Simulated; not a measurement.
# ZrN, r2SCAN: a self-consistent calculation at fixed positions

Program: an electronic-structure code (development build), plane waves with its own PAW datasets. The cell matches entry 4303939 of the Crystallography Open Database, at 1.027 times its volume per atom.

## Input

Lengths are in Å, energies in eV and positions fractional. Keys for the starting density, mixing and convergence are left out.

```yaml
crystal:
  lattice:
    - [0.0, 2.29978793, 2.29978793]
    - [2.29978793, 0.0, 2.29978793]
    - [2.29978793, 2.29978793, 0.0]
  atoms:
    - { symbol: Zr, position: [0.0, 0.0, 0.0] }
    - { symbol: "N", position: [0.5, 0.5, 0.5] }
kpoints:
  mp_grid: { grid: [7, 7, 7], shift: [0.0, 0.0, 0.0] }
magnetization:
  spin_polarized: false
scf:
  occupations: { method: gaussian, width: 0.0209 }
  lower_state_search: "off"
hamiltonian:
  pseudopotentials: { kind: paw }
  xc: r2scan
basis:
  ecutwfc: 500
```

## Result

- Free energy: -4583.7031 eV per cell, -2291.8515 eV per atom (its zero depends on the PAW datasets)
- Energy extrapolated to zero smearing: -4583.7028 eV per cell
- Valence electrons: 17
- k-points at the start of the run: 20
- Spin: not polarised

Electrons near each atom are the smooth valence density's integral over a sphere (radii in Å: Zr 1.40, N 1.02). The spheres may overlap, only waves up to 11 Å⁻¹ are summed, and the values aren't ionic charges.

| Atom | Electrons |
|---|---|
| Zr 1 | 10.29 |
| N 2 | 5.01 |

Long-wave Fourier components of the smooth valence density, as its integral over the cell times exp(-iG·r), in electrons:

| h k l | d, Å | Re | Im |
|---|---|---|---|
| 0 0 1 | 2.656 | 1.97 | 0.00 |
| 0 1 0 | 2.656 | 1.97 | 0.00 |
| 1 0 0 | 2.656 | 1.97 | 0.00 |
| 1 1 1 | 2.656 | 1.97 | 0.00 |
| 0 1 1 | 2.300 | 6.71 | 0.00 |
| 1 0 1 | 2.300 | 6.71 | 0.00 |
| 1 1 0 | 2.300 | 6.71 | 0.00 |
| 0 1 -1 | 1.626 | 3.15 | 0.00 |
| 1 0 -1 | 1.626 | 3.15 | 0.00 |
| 1 1 2 | 1.626 | 3.15 | 0.00 |
| 1 -1 0 | 1.626 | 3.15 | 0.00 |
| 1 2 1 | 1.626 | 3.15 | 0.00 |
| 2 1 1 | 1.626 | 3.15 | 0.00 |
| 0 1 2 | 1.387 | 0.25 | 0.00 |

This state isn't known to be the ground state.
